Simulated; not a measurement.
# NaBSc3, PBEsol: a self-consistent calculation at fixed positions

Program: an electronic-structure code (development build), plane waves with its own PAW datasets. The cell is a known structure type with other elements put in, then strained and with its atoms displaced. It was generated, and needn't be a real material.

## Input

Lengths are in Å, energies in eV and positions fractional. Keys for the starting density, mixing and convergence are left out.

```yaml
crystal:
  lattice:
    - [4.549003, 0.004288, -0.004997]
    - [0.004288, 4.536478, -0.000995]
    - [-0.004997, -0.000995, 4.532293]
  atoms:
    - { symbol: Na, position: [0.027006, 0.039107, 0.004339] }
    - { symbol: B, position: [0.533644, 0.49963, 0.526983] }
    - { symbol: Sc, position: [0.977899, 0.486027, 0.551167] }
    - { symbol: Sc, position: [0.462536, 0.016367, 0.493486] }
    - { symbol: Sc, position: [0.493071, 0.501441, 0.985823] }
kpoints:
  mp_grid: { grid: [4, 4, 4], shift: [0.0, 0.0, 0.0] }
magnetization:
  spin_polarized: false
scf:
  occupations: { method: tetrahedron }
  lower_state_search: "off"
hamiltonian:
  pseudopotentials: { kind: paw }
  xc: pbesol
basis:
  ecutwfc: 420
```

## Result

- Free energy: -7960.7875 eV per cell, -1592.1575 eV per atom (its zero depends on the PAW datasets)
- Valence electrons: 45
- k-points at the start of the run: 36
- Spin: not polarised

Electrons near each atom are the smooth valence density's integral over a sphere (radii in Å: Na 1.40, B 1.15, Sc 1.40). The spheres may overlap, only waves up to 11 Å⁻¹ are summed, and the values aren't ionic charges.

| Atom | Electrons |
|---|---|
| Na 1 | 8.55 |
| B 2 | 3.13 |
| Sc 3 | 9.83 |
| Sc 4 | 9.72 |
| Sc 5 | 9.80 |

Long-wave Fourier components of the smooth valence density, as its integral over the cell times exp(-iG·r), in electrons:

| h k l | d, Å | Re | Im |
|---|---|---|---|
| 1 0 0 | 4.549 | -2.92 | -1.90 |
| 0 1 0 | 4.537 | -3.28 | -3.41 |
| 0 0 1 | 4.532 | -2.58 | 3.28 |
| 1 1 0 | 3.215 | 1.49 | -5.24 |
| 1 0 -1 | 3.214 | 2.37 | -2.38 |
| 1 -1 0 | 3.209 | 2.22 | -2.10 |
| 1 0 1 | 3.207 | 1.54 | 0.03 |
| 0 1 -1 | 3.207 | 1.26 | 3.11 |
| 0 1 1 | 3.206 | 1.47 | -3.78 |
| 1 1 -1 | 2.625 | 20.5 | 0.80 |
| 1 -1 -1 | 2.621 | 21.1 | 4.14 |
| 1 1 1 | 2.620 | 21.1 | -1.09 |
| 1 -1 1 | 2.618 | 21.2 | 2.18 |
| 2 0 0 | 2.275 | 19.9 | 1.57 |

This state isn't known to be the ground state.
